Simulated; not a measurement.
# BiBa2Sb2K2H2F4, r2SCAN: a self-consistent calculation at fixed positions

Program: an electronic-structure code (development build), plane waves with its own PAW datasets. The cell is a stack of two films. It was generated, and needn't be a real material.

## Input

Lengths are in Å, energies in eV and positions fractional. Keys for the starting density, mixing and convergence are left out.

```yaml
crystal:
  lattice:
    - [5.174331, -0.023158, 0.037981]
    - [-2.342754, -5.433572, -0.012224]
    - [0.082305, -0.010187, 10.893118]
  atoms:
    - { symbol: Bi, position: [0.228915, 0.398666, 0.3051] }
    - { symbol: Ba, position: [0.531562, 0.052981, 0.47979] }
    - { symbol: Ba, position: [0.889228, 0.738939, 0.133729] }
    - { symbol: Sb, position: [0.612579, 0.189134, 0.121038] }
    - { symbol: Sb, position: [0.828848, 0.612672, 0.48032] }
    - { symbol: K, position: [0.628453, 0.434852, 0.696709] }
    - { symbol: K, position: [0.297966, 0.689621, 0.868287] }
    - { symbol: H, position: [0.82967, 0.24136, 0.885382] }
    - { symbol: H, position: [0.123845, 0.92646, 0.70147] }
    - { symbol: F, position: [0.005425, 0.301605, 0.926558] }
    - { symbol: F, position: [0.042486, 0.735079, 0.749761] }
    - { symbol: F, position: [0.623549, 0.135116, 0.835104] }
    - { symbol: F, position: [0.18876, 0.112003, 0.643976] }
kpoints:
  mp_grid: { grid: [4, 4, 2], shift: [0.0, 0.0, 0.0] }
magnetization:
  spin_polarized: false
scf:
  occupations: { method: fermi_dirac }
  lower_state_search: "off"
hamiltonian:
  pseudopotentials: { kind: paw }
  xc: r2scan
basis:
  ecutwfc: 500
```

## Result

- Free energy: -43699.0938 eV per cell, -3361.4688 eV per atom (its zero depends on the PAW datasets)
- Energy extrapolated to zero smearing: -43699.0212 eV per cell
- Valence electrons: 113
- k-points at the start of the run: 20
- Spin: not polarised

Electrons near each atom are the smooth valence density's integral over a sphere (radii in Å: Bi 1.40, Ba 1.40, Sb 1.40, K 1.40, H 0.66, F 0.96). The spheres may overlap, only waves up to 11 Å⁻¹ are summed, and the values aren't ionic charges.

| Atom | Electrons |
|---|---|
| Bi 1 | 12.74 |
| Ba 2 | 7.40 |
| Ba 3 | 7.40 |
| Sb 4 | 13.12 |
| Sb 5 | 13.25 |
| K 6 | 8.12 |
| K 7 | 8.19 |
| H 8 | 1.32 |
| H 9 | 0.80 |
| F 10 | 6.91 |
| F 11 | 6.87 |
| F 12 | 6.83 |
| F 13 | 6.78 |

Long-wave Fourier components of the smooth valence density, as its integral over the cell times exp(-iG·r), in electrons:

| h k l | d, Å | Re | Im |
|---|---|---|---|
| 0 0 1 | 10.892 | -2.86 | 4.06 |
| 0 0 2 | 5.446 | -4.66 | 0.81 |
| 0 1 0 | 5.444 | -10.5 | -11.8 |
| 0 1 1 | 4.873 | 0.10 | -3.18 |
| 0 1 -1 | 4.866 | 13.7 | -13.4 |
| 1 0 0 | 4.760 | 1.27 | 7.35 |
| 1 -1 0 | 4.582 | -13.1 | -18.5 |
| 1 0 1 | 4.385 | 0.13 | 3.99 |
| 1 0 -1 | 4.339 | -3.78 | -2.66 |
| 1 -1 1 | 4.242 | -7.46 | 8.34 |
| 1 -1 -1 | 4.205 | -26.1 | 19.7 |
| 0 1 2 | 3.854 | -0.59 | -7.63 |
| 0 1 -2 | 3.847 | 7.43 | 14.3 |
| 0 0 3 | 3.631 | -15.6 | -8.05 |

This state isn't known to be the ground state.
